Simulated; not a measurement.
# Ag6Ga2, a composed functional: a self-consistent calculation at fixed positions

Program: an electronic-structure code (development build), plane waves with its own PAW datasets. The cell is a crystal's, with a point defect. It was generated, and needn't be a real material.

## Input

Lengths are in Å, energies in eV and positions fractional. Keys for the starting density, mixing and convergence are left out.

```yaml
crystal:
  lattice:
    - [3.992716, -0.059411, -4.072512]
    - [-0.01722, 4.191514, 0.042191]
    - [4.135442, 0.02497, 4.215238]
  atoms:
    - { symbol: Ag, position: [0.989663, 0.013322, 0.97267] }
    - { symbol: Ga, position: [0.501182, 0.000795, 0.501525] }
    - { symbol: Ag, position: [0.248045, 0.475149, 0.727727] }
    - { symbol: Ag, position: [0.73602, 0.479915, 0.227041] }
    - { symbol: Ag, position: [0.001638, 0.007115, 0.489397] }
    - { symbol: Ag, position: [0.511933, 0.01391, 0.002052] }
    - { symbol: Ag, position: [0.27279, 0.477722, 0.262272] }
    - { symbol: Ga, position: [0.759963, 0.52987, 0.748665] }
kpoints:
  mp_grid: { grid: [3, 4, 3], shift: [0.5, 0.0, 0.5] }
magnetization:
  spin_polarized: false
scf:
  occupations: { method: fermi_dirac, width: 0.0105 }
  lower_state_search: "off"
hamiltonian:
  pseudopotentials: { kind: paw }
  xc: { exchange: { rpbe: 0.3, pbe: 0.7 }, correlation: pbe }
basis:
  ecutwfc: 420
```

## Result

- Free energy: -53126.5901 eV per cell, -6640.8238 eV per atom (its zero depends on the PAW datasets)
- Energy extrapolated to zero smearing: -53126.5892 eV per cell
- Valence electrons: 140
- k-points at the start of the run: 19
- Spin: not polarised

Electrons near each atom are the smooth valence density's integral over a sphere (radii in Å: Ag 1.40, Ga 1.40). The spheres may overlap, only waves up to 11 Å⁻¹ are summed, and the values aren't ionic charges.

| Atom | Electrons |
|---|---|
| Ag 1 | 18.08 |
| Ga 2 | 11.90 |
| Ag 3 | 18.07 |
| Ag 4 | 18.11 |
| Ag 5 | 18.07 |
| Ag 6 | 18.10 |
| Ag 7 | 18.09 |
| Ga 8 | 11.90 |

Long-wave Fourier components of the smooth valence density, as its integral over the cell times exp(-iG·r), in electrons:

| h k l | d, Å | Re | Im |
|---|---|---|---|
| 0 0 1 | 5.904 | 3.79 | -3.62 |
| 1 0 0 | 5.701 | 2.36 | -2.94 |
| 0 1 0 | 4.191 | 0.52 | -7.78 |
| 1 0 -1 | 4.141 | -9.27 | 1.55 |
| 1 0 1 | 4.062 | -0.54 | 13.4 |
| 0 1 1 | 3.430 | 1.70 | 3.98 |
| 1 -1 0 | 3.410 | 10.4 | 5.83 |
| 0 1 -1 | 3.404 | 8.04 | -6.94 |
| 1 1 0 | 3.344 | 2.42 | 5.73 |
| 1 -1 -1 | 2.976 | -0.38 | -4.43 |
| 0 0 2 | 2.952 | 0.31 | 0.14 |
| 1 -1 1 | 2.930 | -8.31 | -1.90 |
| 1 1 -1 | 2.916 | 0.30 | 3.58 |
| 1 1 1 | 2.904 | -5.71 | -7.51 |

This state isn't known to be the ground state.
